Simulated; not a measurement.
# Sc2Si2Sm2, PBE +U: a self-consistent calculation at fixed positions

Program: an electronic-structure code (development build), plane waves with its own PAW datasets. The cell matches entry 1536911 of the Crystallography Open Database, at 0.962 times its volume per atom.

## Input

Lengths are in Å, energies in eV and positions fractional. Keys for the starting density, mixing and convergence are left out.

```yaml
crystal:
  lattice:
    - [-2.1000142, 2.1000142, 7.67948788]
    - [2.1000142, -2.1000142, 7.67948788]
    - [2.1000142, 2.1000142, -7.67948788]
  atoms:
    - { symbol: Sc, position: [0.5, 0.0, 0.5] }
    - { symbol: Sc, position: [0.0, 0.5, 0.5] }
    - { symbol: Si, position: [0.12, 0.12, 0.0] }
    - { symbol: Si, position: [0.88, 0.88, 0.0] }
    - { symbol: Sm, position: [0.3249, 0.3249, 0.0] }
    - { symbol: Sm, position: [0.6751, 0.6751, 0.0] }
kpoints:
  mp_grid: { grid: [5, 5, 6], shift: [0.0, 0.0, 0.0] }
magnetization:
  spin_polarized: true
scf:
  occupations: { method: fermi_dirac, width: 0.0283 }
hamiltonian:
  pseudopotentials: { kind: paw }
  xc: pbe
  hubbard:
    projectors: all-electron-ortho-atomic
    sites: [{ species: Sm, l: f, u_eff: 2.19 }]
basis:
  ecutwfc: 420
```

## Result

- Free energy: -22034.4718 eV per cell, -3672.4120 eV per atom (its zero depends on the PAW datasets)
- Energy extrapolated to zero smearing: -22034.4653 eV per cell
- Valence electrons: 62
- k-points at the start of the run: 48
- Spin: collinear
- Total spin moment of the cell: about 12.1 μB

Electrons near each atom are the smooth valence density's integral over a sphere (radii in Å: Sc 1.40, Si 1.40, Sm 1.40). The spheres may overlap, only waves up to 11 Å⁻¹ are summed, and the values aren't ionic charges. The spin moments are the program's own, from other spheres that don't overlap.

| Atom | Electrons | Spin moment, μB |
|---|---|---|
| Sc 1 | 9.70 | 0.07 |
| Sc 2 | 9.70 | 0.07 |
| Si 3 | 3.43 | -0.06 |
| Si 4 | 3.43 | -0.06 |
| Sm 5 | 13.82 | 5.70 |
| Sm 6 | 13.82 | 5.70 |

Long-wave Fourier components of the smooth valence density, as its integral over the cell times exp(-iG·r), in electrons:

| h k l | d, Å | Re | Im |
|---|---|---|---|
| 1 1 -1 | 7.679 | 3.49 | 0.00 |
| 0 1 0 | 4.051 | -7.00 | 0.00 |
| 0 1 -1 | 4.051 | -7.00 | 0.00 |
| 1 0 0 | 4.051 | -7.00 | 0.00 |
| 1 0 -1 | 4.051 | -7.00 | 0.00 |
| 2 2 -2 | 3.840 | 4.60 | 0.00 |
| 1 2 -2 | 3.247 | 16.8 | 0.00 |
| 1 2 -1 | 3.247 | 16.8 | 0.00 |
| 2 1 -2 | 3.247 | 16.8 | 0.00 |
| 2 1 -1 | 3.247 | 16.8 | 0.00 |
| 0 0 1 | 2.970 | 7.11 | 0.00 |
| 1 -1 0 | 2.970 | 7.11 | 0.00 |
| 0 2 -1 | 2.770 | -21.2 | 0.00 |
| 1 1 0 | 2.770 | -21.2 | 0.00 |

This state isn't known to be the ground state. An open f shell has many self-consistent states, and a run often ends in a higher one.
